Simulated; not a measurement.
# TlCl, a composed functional: a self-consistent calculation at fixed positions

Program: an electronic-structure code (development build), plane waves with its own PAW datasets. The cell matches entry 1011364 of the Crystallography Open Database, at 1.034 times its volume per atom.

## Input

Lengths are in Å, energies in eV and positions fractional. Keys for the starting density, mixing and convergence are left out.

```yaml
crystal:
  lattice:
    - [3.872703, 0.0, 0.0]
    - [0.0, 3.872703, 0.0]
    - [0.0, 0.0, 3.872703]
  atoms:
    - { symbol: Tl, position: [0.0, 0.0, 0.0] }
    - { symbol: Cl, position: [0.5, 0.5, 0.5] }
kpoints:
  mp_grid: { grid: [3, 3, 3], shift: [0, 0, 0] }
magnetization:
  spin_polarized: false
scf:
  occupations: { method: fermi_dirac }
hamiltonian:
  pseudopotentials: { kind: paw }
  xc: { exchange: pbe, correlation: pbe, exx: { coeff: 0.198 } }
basis:
  ecutwfc: 420
```

## Result

The hybrid ran on the mesh above. Its free energy and density were then corrected to a 5×5×5 mesh, by adding the change that a PBE run showed between the two meshes.

- Free energy: -12526.7008 eV per cell, -6263.3504 eV per atom (its zero depends on the PAW datasets)
- Valence electrons: 20
- k-points at the start of the run: 4
- Spin: not polarised

Electrons near each atom are the smooth valence density's integral over a sphere (radii in Å: Tl 1.40, Cl 1.28). The spheres may overlap, only waves up to 11 Å⁻¹ are summed, and the values aren't ionic charges.

| Atom | Electrons |
|---|---|
| Tl 1 | 11.10 |
| Cl 2 | 6.18 |

Long-wave Fourier components of the smooth valence density, as its integral over the cell times exp(-iG·r), in electrons:

| h k l | d, Å | Re | Im |
|---|---|---|---|
| 0 0 1 | 3.873 | 3.87 | 0.00 |
| 0 1 0 | 3.873 | 3.87 | 0.00 |
| 1 0 0 | 3.873 | 3.87 | 0.00 |
| 0 1 1 | 2.738 | 9.32 | 0.00 |
| 0 1 -1 | 2.738 | 9.32 | 0.00 |
| 1 0 1 | 2.738 | 9.32 | 0.00 |
| 1 0 -1 | 2.738 | 9.32 | 0.00 |
| 1 1 0 | 2.738 | 9.32 | 0.00 |
| 1 -1 0 | 2.738 | 9.32 | 0.00 |
| 1 1 1 | 2.236 | 2.84 | 0.00 |
| 1 1 -1 | 2.236 | 2.84 | 0.00 |
| 1 -1 1 | 2.236 | 2.84 | 0.00 |
| 1 -1 -1 | 2.236 | 2.84 | 0.00 |
| 0 0 2 | 1.936 | 4.81 | 0.00 |

This state isn't known to be the ground state.
